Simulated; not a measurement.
# Fe2N4C2, a composed functional: a self-consistent calculation at fixed positions

Program: an electronic-structure code (development build), plane waves with its own PAW datasets. The cell is strained, with displaced atoms. It was generated, and needn't be a real material.

## Input

Lengths are in Å, energies in eV and positions fractional. Keys for the starting density, mixing and convergence are left out.

```yaml
crystal:
  lattice:
    - [1.607609, 2.813646, -0.012932]
    - [-1.640661, 2.832729, -0.005627]
    - [-0.021008, -0.030816, 9.43302]
  atoms:
    - { symbol: Fe, position: [0.002779, 0.99461, 0.499336] }
    - { symbol: Fe, position: [0.002111, 0.002214, 0.005474] }
    - { symbol: "N", position: [0.655803, 0.680317, 0.377571] }
    - { symbol: "N", position: [0.331665, 0.347433, 0.884945] }
    - { symbol: "N", position: [0.677666, 0.651053, 0.122842] }
    - { symbol: "N", position: [0.331651, 0.335991, 0.620109] }
    - { symbol: C, position: [0.665859, 0.671029, 0.254256] }
    - { symbol: C, position: [0.325183, 0.340548, 0.752423] }
kpoints:
  mp_grid: { grid: [6, 6, 2], shift: [0.0, 0.5, 0.0] }
magnetization:
  spin_polarized: false
scf:
  occupations: { method: fermi_dirac }
  lower_state_search: "off"
hamiltonian:
  pseudopotentials: { kind: paw }
  xc: { exchange: pbe, correlation: pbe }
basis:
  ecutwfc: 420
```

## Result

- Free energy: -10994.8649 eV per cell, -1374.3581 eV per atom (its zero depends on the PAW datasets)
- Energy extrapolated to zero smearing: -10994.7079 eV per cell
- Valence electrons: 60
- k-points at the start of the run: 36
- Spin: not polarised

Electrons near each atom are the smooth valence density's integral over a sphere (radii in Å: Fe 1.40, N 1.02, C 1.06). The spheres may overlap, only waves up to 11 Å⁻¹ are summed, and the values aren't ionic charges.

| Atom | Electrons |
|---|---|
| Fe 1 | 15.48 |
| Fe 2 | 15.51 |
| N 3 | 5.46 |
| N 4 | 5.25 |
| N 5 | 5.29 |
| N 6 | 5.25 |
| C 7 | 5.44 |
| C 8 | 5.09 |

Long-wave Fourier components of the smooth valence density, as the integral over the cell of the density times exp(-iG·r), in electrons:

| h k l | d, Å | Re | Im |
|---|---|---|---|
| 0 0 1 | 9.433 | 0.05 | -0.81 |
| 0 0 2 | 4.716 | 22.4 | -0.62 |
| 0 0 3 | 3.144 | 0.26 | -0.94 |
| 0 1 0 | 2.830 | 13.2 | 0.49 |
| 1 1 0 | 2.823 | 13.8 | -0.04 |
| 1 0 0 | 2.801 | 13.7 | -0.39 |
| 0 1 1 | 2.711 | 9.99 | -1.39 |
| 0 1 -1 | 2.710 | -11.0 | -0.17 |
| 1 1 -1 | 2.709 | 11.0 | -0.14 |
| 1 1 1 | 2.700 | -10.5 | -0.46 |
| 1 0 -1 | 2.691 | -10.4 | 0.26 |
| 1 0 1 | 2.680 | 10.8 | -0.13 |
| 1 1 -2 | 2.429 | 21.4 | 0.84 |
| 0 1 2 | 2.427 | 20.7 | -0.56 |

This state isn't known to be the ground state. Spin polarisation was switched off, and a magnetic state may lie much lower.
